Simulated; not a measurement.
# Sr2Ni2O3, BLYP: a self-consistent calculation at fixed positions

Program: an electronic-structure code (development build), plane waves with its own PAW datasets. The cell is a crystal's, with a point defect. It was generated, and needn't be a real material.

## Input

Lengths are in Å, energies in eV and positions fractional. Keys for the starting density, mixing and convergence are left out.

```yaml
crystal:
  lattice:
    - [3.455436, 0.064741, 0.089176]
    - [1.579814, -8.127568, 0.031582]
    - [-0.097493, -0.006224, -3.691251]
  atoms:
    - { symbol: Sr, position: [0.332376, 0.316442, 0.803984] }
    - { symbol: Sr, position: [0.666032, 0.673199, 0.240764] }
    - { symbol: Ni, position: [0.007146, 0.894841, 0.756899] }
    - { symbol: Ni, position: [0.997507, 0.12709, 0.239479] }
    - { symbol: O, position: [0.976892, 0.111089, 0.719397] }
    - { symbol: O, position: [0.220425, 0.65197, 0.795524] }
    - { symbol: O, position: [0.7428, 0.379192, 0.258533] }
kpoints:
  mp_grid: { grid: [5, 3, 5], shift: [0.0, 0.5, 0.5] }
magnetization:
  spin_polarized: false
scf:
  occupations: { method: cold, width: 0.0474 }
  lower_state_search: "off"
hamiltonian:
  pseudopotentials: { kind: paw }
  xc: blyp
basis:
  ecutwfc: 420
```

## Result

- Free energy: -20521.3789 eV per cell, -2931.6256 eV per atom (its zero depends on the PAW datasets)
- Energy extrapolated to zero smearing: -20521.3795 eV per cell
- Valence electrons: 74
- k-points at the start of the run: 38
- Spin: not polarised

Electrons near each atom are the smooth valence density's integral over a sphere (radii in Å: Sr 1.40, Ni 1.38, O 0.95). The spheres may overlap, only waves up to 11 Å⁻¹ are summed, and the values aren't ionic charges.

| Atom | Electrons |
|---|---|
| Sr 1 | 8.31 |
| Sr 2 | 8.25 |
| Ni 3 | 17.93 |
| Ni 4 | 18.13 |
| O 5 | 5.82 |
| O 6 | 5.67 |
| O 7 | 5.66 |

Long-wave Fourier components of the smooth valence density, as its integral over the cell times exp(-iG·r), in electrons:

| h k l | d, Å | Re | Im |
|---|---|---|---|
| 0 1 0 | 8.156 | 14.8 | -4.98 |
| 0 2 0 | 4.078 | -5.02 | -5.67 |
| 0 0 1 | 3.688 | 4.12 | 4.37 |
| 1 0 0 | 3.401 | 28.6 | 0.32 |
| 0 1 1 | 3.362 | -14.8 | 6.39 |
| 0 1 -1 | 3.358 | 12.9 | -5.88 |
| 1 1 0 | 3.351 | 26.6 | -4.37 |
| 1 -1 0 | 2.963 | 24.6 | 2.53 |
| 1 2 0 | 2.866 | 5.01 | -3.28 |
| 0 2 1 | 2.738 | -21.2 | 2.31 |
| 0 2 -1 | 2.733 | 18.2 | -2.41 |
| 0 3 0 | 2.719 | -1.83 | -1.73 |
| 1 0 -1 | 2.567 | -14.3 | -7.22 |
| 1 1 -1 | 2.544 | 25.6 | -2.38 |

This state isn't known to be the ground state.
